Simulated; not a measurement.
# Lu2Fe4, PBEsol: a self-consistent calculation at fixed positions

Program: an electronic-structure code (development build), plane waves with its own PAW datasets. The cell is a known structure type with other elements put in, at an estimated volume. It was generated, and needn't be a real material.

## Input

Lengths are in Å, energies in eV and positions fractional. Keys for the starting density, mixing and convergence are left out.

```yaml
crystal:
  lattice:
    - [0.0, 3.568873, 3.568873]
    - [3.568873, 0.0, 3.568873]
    - [3.568873, 3.568873, 0.0]
  atoms:
    - { symbol: Lu, position: [0.0, 0.0, 0.0] }
    - { symbol: Lu, position: [0.25, 0.25, 0.25] }
    - { symbol: Fe, position: [0.625, 0.625, 0.625] }
    - { symbol: Fe, position: [0.125, 0.625, 0.625] }
    - { symbol: Fe, position: [0.625, 0.625, 0.125] }
    - { symbol: Fe, position: [0.625, 0.125, 0.625] }
kpoints:
  mp_grid: { grid: [5, 5, 5], shift: [0.0, 0.0, 0.0] }
magnetization:
  spin_polarized: false
scf:
  occupations: { method: cold, width: 0.0222 }
  lower_state_search: "off"
hamiltonian:
  pseudopotentials: { kind: paw }
  xc: pbesol
basis:
  ecutwfc: 420
```

## Result

- Free energy: -47018.4153 eV per cell, -7836.4026 eV per atom (its zero depends on the PAW datasets)
- Energy extrapolated to zero smearing: -47018.4147 eV per cell
- Valence electrons: 114
- k-points at the start of the run: 10
- Spin: not polarised

Electrons near each atom are the smooth valence density's integral over a sphere (radii in Å: Lu 1.40, Fe 1.40). The spheres may overlap, only waves up to 11 Å⁻¹ are summed, and the values aren't ionic charges.

| Atom | Electrons |
|---|---|
| Lu 1 | 23.11 |
| Lu 2 | 23.11 |
| Fe 3 | 15.88 |
| Fe 4 | 15.88 |
| Fe 5 | 15.88 |
| Fe 6 | 15.88 |

Long-wave Fourier components of the smooth valence density, as its integral over the cell times exp(-iG·r), in electrons:

| h k l | d, Å | Re | Im |
|---|---|---|---|
| 0 0 1 | 4.121 | 1.31 | -1.31 |
| 0 1 0 | 4.121 | 1.31 | -1.31 |
| 1 0 0 | 4.121 | 1.31 | -1.31 |
| 1 1 1 | 4.121 | 1.31 | 1.31 |
| 0 1 -1 | 2.524 | 30.6 | 0.00 |
| 1 0 -1 | 2.524 | 30.6 | 0.00 |
| 1 1 2 | 2.524 | 30.6 | 0.00 |
| 1 2 1 | 2.524 | 30.6 | 0.00 |
| 1 -1 0 | 2.524 | 30.6 | 0.00 |
| 2 1 1 | 2.524 | 30.6 | 0.00 |
| 0 1 2 | 2.152 | 26.1 | 26.1 |
| 0 2 1 | 2.152 | 26.1 | 26.1 |
| 1 0 2 | 2.152 | 26.1 | 26.1 |
| 1 1 -1 | 2.152 | 26.1 | -26.1 |

This state isn't known to be the ground state.
